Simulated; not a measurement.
# InS4Hg3, r2SCAN with spin-orbit coupling: a self-consistent calculation at fixed positions

Program: an electronic-structure code (development build), plane waves with its own PAW datasets. The cell is a known structure type with other elements put in, then strained and with its atoms displaced. It was generated, and needn't be a real material.

## Input

Lengths are in Å, energies in eV and positions fractional. Keys for the starting density, mixing and convergence are left out.

```yaml
crystal:
  lattice:
    - [-0.003069, 5.648217, -0.076581]
    - [5.542962, -0.003069, 0.081521]
    - [2.688425, 2.899155, -5.680837]
  atoms:
    - { symbol: In, position: [0.938465, 0.976458, 0.036267] }
    - { symbol: S, position: [0.438829, 0.379968, 0.72279] }
    - { symbol: S, position: [0.638358, 0.145947, 0.241771] }
    - { symbol: S, position: [0.87198, 0.844684, 0.743215] }
    - { symbol: S, position: [0.089078, 0.584042, 0.25213] }
    - { symbol: Hg, position: [0.792199, 0.175497, 0.49735] }
    - { symbol: Hg, position: [0.264974, 0.768242, 0.475541] }
    - { symbol: Hg, position: [0.48453, 0.438087, 0.016935] }
kpoints:
  mp_grid: { grid: [4, 4, 3], shift: [0.5, 0.0, 0.0] }
magnetization:
  noncollinear: true
  spin_orbit: true
scf:
  occupations: { method: fermi_dirac }
hamiltonian:
  pseudopotentials: { kind: paw_fr }
  xc: r2scan
total_charge: 2
basis:
  ecutwfc: 500
```

## Result

- Free energy: -50652.0637 eV per cell, -6331.5080 eV per atom (its zero depends on the PAW datasets)
- Energy extrapolated to zero smearing: -50652.0034 eV per cell
- Valence electrons: 95
- k-points at the start of the run: 24
- Spin: spinor wavefunctions, with every site's spin moment under 0.01 μB

Electrons near each atom are the smooth valence density's integral over a sphere (radii in Å: In 1.40, S 1.32, Hg 1.40). The spheres may overlap, only waves up to 11 Å⁻¹ are summed, and the values aren't ionic charges.

| Atom | Electrons |
|---|---|
| In 1 | 11.46 |
| S 2 | 5.24 |
| S 3 | 5.75 |
| S 4 | 5.52 |
| S 5 | 5.33 |
| Hg 6 | 18.92 |
| Hg 7 | 18.56 |
| Hg 8 | 18.80 |

Long-wave Fourier components of the smooth valence density, as its integral over the cell times exp(-iG·r), in electrons:

| h k l | d, Å | Re | Im |
|---|---|---|---|
| 0 0 1 | 5.680 | -7.49 | -7.14 |
| 1 0 1 | 5.112 | -11.7 | 0.68 |
| 0 1 0 | 5.038 | 2.24 | -3.72 |
| 1 0 0 | 5.003 | -4.36 | 4.23 |
| 0 1 1 | 4.924 | -14.0 | -6.72 |
| 1 -1 0 | 3.956 | -3.24 | 5.52 |
| 1 1 1 | 3.954 | -7.12 | 6.99 |
| 1 -1 1 | 3.308 | 44.5 | 0.36 |
| 1 1 0 | 3.248 | 44.3 | 21.2 |
| 1 1 2 | 3.242 | 48.2 | -2.66 |
| 1 -1 -1 | 3.188 | 40.1 | -20.5 |
| 1 0 2 | 3.185 | 0.69 | 0.15 |
| 0 1 -1 | 3.170 | -11.6 | -4.37 |
| 1 0 -1 | 3.106 | -6.16 | 3.38 |

This state isn't known to be the ground state.
